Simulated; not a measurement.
# Yb8Zn8Sn8, a composed functional: a self-consistent calculation at fixed positions

Program: an electronic-structure code (development build), plane waves with its own PAW datasets. The cell is strained, with displaced atoms. It was generated, and needn't be a real material.

## Input

Lengths are in Å, energies in eV and positions fractional. Keys for the starting density, mixing and convergence are left out.

```yaml
crystal:
  lattice:
    - [2.336556, 3.909319, -7.580793]
    - [-5.003102, 7.881337, -0.068838]
    - [2.306492, 3.76414, 7.49326]
  atoms:
    - { symbol: Yb, position: [0.362297, 0.996849, 0.658039] }
    - { symbol: Yb, position: [0.385428, 0.476879, 0.656393] }
    - { symbol: Yb, position: [0.85569, 0.996356, 0.120992] }
    - { symbol: Yb, position: [0.886892, 0.453206, 0.156189] }
    - { symbol: Yb, position: [0.139059, 0.984308, 0.884024] }
    - { symbol: Yb, position: [0.063072, 0.529146, 0.860699] }
    - { symbol: Yb, position: [0.612366, 0.984694, 0.354163] }
    - { symbol: Yb, position: [0.64442, 0.476518, 0.418991] }
    - { symbol: Zn, position: [0.142318, 0.17663, 0.215798] }
    - { symbol: Zn, position: [0.124787, 0.648879, 0.207163] }
    - { symbol: Zn, position: [0.617322, 0.157456, 0.646] }
    - { symbol: Zn, position: [0.665418, 0.66885, 0.718642] }
    - { symbol: Zn, position: [0.060374, 0.30845, 0.63258] }
    - { symbol: Zn, position: [0.089073, 0.827212, 0.61419] }
    - { symbol: Zn, position: [0.58735, 0.352693, 0.096986] }
    - { symbol: Zn, position: [0.607858, 0.822903, 0.158669] }
    - { symbol: Sn, position: [0.425728, 0.138421, 0.882427] }
    - { symbol: Sn, position: [0.414604, 0.667257, 0.897614] }
    - { symbol: Sn, position: [0.894414, 0.153477, 0.346885] }
    - { symbol: Sn, position: [0.948309, 0.636347, 0.426416] }
    - { symbol: Sn, position: [0.298816, 0.362602, 0.274645] }
    - { symbol: Sn, position: [0.342173, 0.848767, 0.320943] }
    - { symbol: Sn, position: [0.894591, 0.289405, 0.894455] }
    - { symbol: Sn, position: [0.842586, 0.854795, 0.797689] }
kpoints:
  mp_grid: { grid: [3, 2, 3], shift: [0.5, 0.5, 0.5] }
magnetization:
  spin_polarized: false
scf:
  occupations: { method: fermi_dirac }
  lower_state_search: "off"
hamiltonian:
  pseudopotentials: { kind: paw }
  xc:
    exchange: { pbe: { weight: 1.0, kappa: 0.639, mu: 0.2038 } }
    correlation: { pbe: { weight: 1.0, beta: 0.0511 } }
basis:
  ecutwfc: 420
```

## Result

- Free energy: -184860.2720 eV per cell, -7702.5113 eV per atom (its zero depends on the PAW datasets)
- Energy extrapolated to zero smearing: -184859.9438 eV per cell
- Valence electrons: 400
- k-points at the start of the run: 9
- Spin: not polarised

Electrons near each atom are the smooth valence density's integral over a sphere (radii in Å: Yb 1.40, Zn 1.40, Sn 1.40). The spheres may overlap, only waves up to 11 Å⁻¹ are summed, and the values aren't ionic charges.

| Atom | Electrons |
|---|---|
| Yb 1 | 22.22 |
| Yb 2 | 22.04 |
| Yb 3 | 22.16 |
| Yb 4 | 22.17 |
| Yb 5 | 22.09 |
| Yb 6 | 22.12 |
| Yb 7 | 22.15 |
| Yb 8 | 21.99 |
| Zn 9 | 11.62 |
| Zn 10 | 11.26 |
| Zn 11 | 11.20 |
| Zn 12 | 11.23 |
| Zn 13 | 11.24 |
| Zn 14 | 11.33 |
| Zn 15 | 11.38 |
| Zn 16 | 11.39 |
| Sn 17 | 12.54 |
| Sn 18 | 12.43 |
| Sn 19 | 12.54 |
| Sn 20 | 12.41 |
| Sn 21 | 12.48 |
| Sn 22 | 12.32 |
| Sn 23 | 12.47 |
| Sn 24 | 12.46 |

Long-wave Fourier components of the smooth valence density, as its integral over the cell times exp(-iG·r), in electrons:

| h k l | d, Å | Re | Im |
|---|---|---|---|
| 0 1 0 | 8.360 | 4.72 | -4.84 |
| 1 0 -1 | 7.536 | -7.05 | 8.39 |
| 1 0 0 | 7.130 | 12.1 | 5.40 |
| 0 0 1 | 7.047 | 4.74 | 0.78 |
| 1 1 0 | 6.963 | -8.24 | -7.30 |
| 0 1 1 | 6.852 | -5.02 | -3.26 |
| 1 1 -1 | 5.616 | 5.67 | -5.75 |
| 1 -1 -1 | 5.579 | -27.4 | 1.07 |
| 1 -1 0 | 4.596 | -17.7 | -1.44 |
| 0 1 -1 | 4.584 | 17.3 | -5.02 |
| 1 1 1 | 4.480 | 3.29 | -2.48 |
| 1 2 0 | 4.463 | -14.8 | -6.16 |
| 0 2 1 | 4.425 | 16.4 | 0.91 |
| 2 0 -1 | 4.287 | 17.3 | -3.67 |

This state isn't known to be the ground state.
